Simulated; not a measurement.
# PbWCa3, r2SCAN: a self-consistent calculation at fixed positions

Program: an electronic-structure code (development build), plane waves with its own PAW datasets. The cell is a known structure type with other elements put in, at an estimated volume. It was generated, and needn't be a real material.

## Input

Lengths are in Å, energies in eV and positions fractional. Keys for the starting density, mixing and convergence are left out.

```yaml
crystal:
  lattice:
    - [5.013467, 0.0, 0.0]
    - [0.0, 5.013467, 0.0]
    - [0.0, 0.0, 5.013467]
  atoms:
    - { symbol: Pb, position: [0.5, 0.5, 0.5] }
    - { symbol: W, position: [0.0, 0.0, 0.0] }
    - { symbol: Ca, position: [0.0, 0.5, 0.5] }
    - { symbol: Ca, position: [0.5, 0.0, 0.5] }
    - { symbol: Ca, position: [0.5, 0.5, 0.0] }
kpoints:
  mp_grid: { grid: [4, 4, 4], shift: [0.0, 0.0, 0.0] }
magnetization:
  spin_polarized: false
scf:
  occupations: { method: methfessel_paxton, width: 0.1874 }
  lower_state_search: "off"
hamiltonian:
  pseudopotentials: { kind: paw }
  xc: r2scan
basis:
  ecutwfc: 500
```

## Result

- Free energy: -27772.1230 eV per cell, -5554.4246 eV per atom (its zero depends on the PAW datasets)
- Energy extrapolated to zero smearing: -27772.1275 eV per cell
- Valence electrons: 58
- k-points at the start of the run: 10
- Spin: not polarised

Electrons near each atom are the smooth valence density's integral over a sphere (radii in Å: Pb 1.40, W 1.40, Ca 1.40). The spheres may overlap, only waves up to 11 Å⁻¹ are summed, and the values aren't ionic charges.

| Atom | Electrons |
|---|---|
| Pb 1 | 12.87 |
| W 2 | 11.97 |
| Ca 3 | 8.83 |
| Ca 4 | 8.83 |
| Ca 5 | 8.83 |

Long-wave Fourier components of the smooth valence density, as its integral over the cell times exp(-iG·r), in electrons:

| h k l | d, Å | Re | Im |
|---|---|---|---|
| 0 0 1 | 5.013 | -7.87 | 0.00 |
| 0 1 0 | 5.013 | -7.87 | 0.00 |
| 1 0 0 | 5.013 | -7.87 | 0.00 |
| 0 1 1 | 3.545 | 11.1 | 0.00 |
| 0 1 -1 | 3.545 | 11.1 | 0.00 |
| 1 0 1 | 3.545 | 11.1 | 0.00 |
| 1 0 -1 | 3.545 | 11.1 | 0.00 |
| 1 1 0 | 3.545 | 11.1 | 0.00 |
| 1 -1 0 | 3.545 | 11.1 | 0.00 |
| 1 1 1 | 2.894 | 16.0 | 0.00 |
| 1 1 -1 | 2.894 | 16.0 | 0.00 |
| 1 -1 1 | 2.894 | 16.0 | 0.00 |
| 1 -1 -1 | 2.894 | 16.0 | 0.00 |
| 0 0 2 | 2.507 | 26.0 | 0.00 |

This state isn't known to be the ground state.
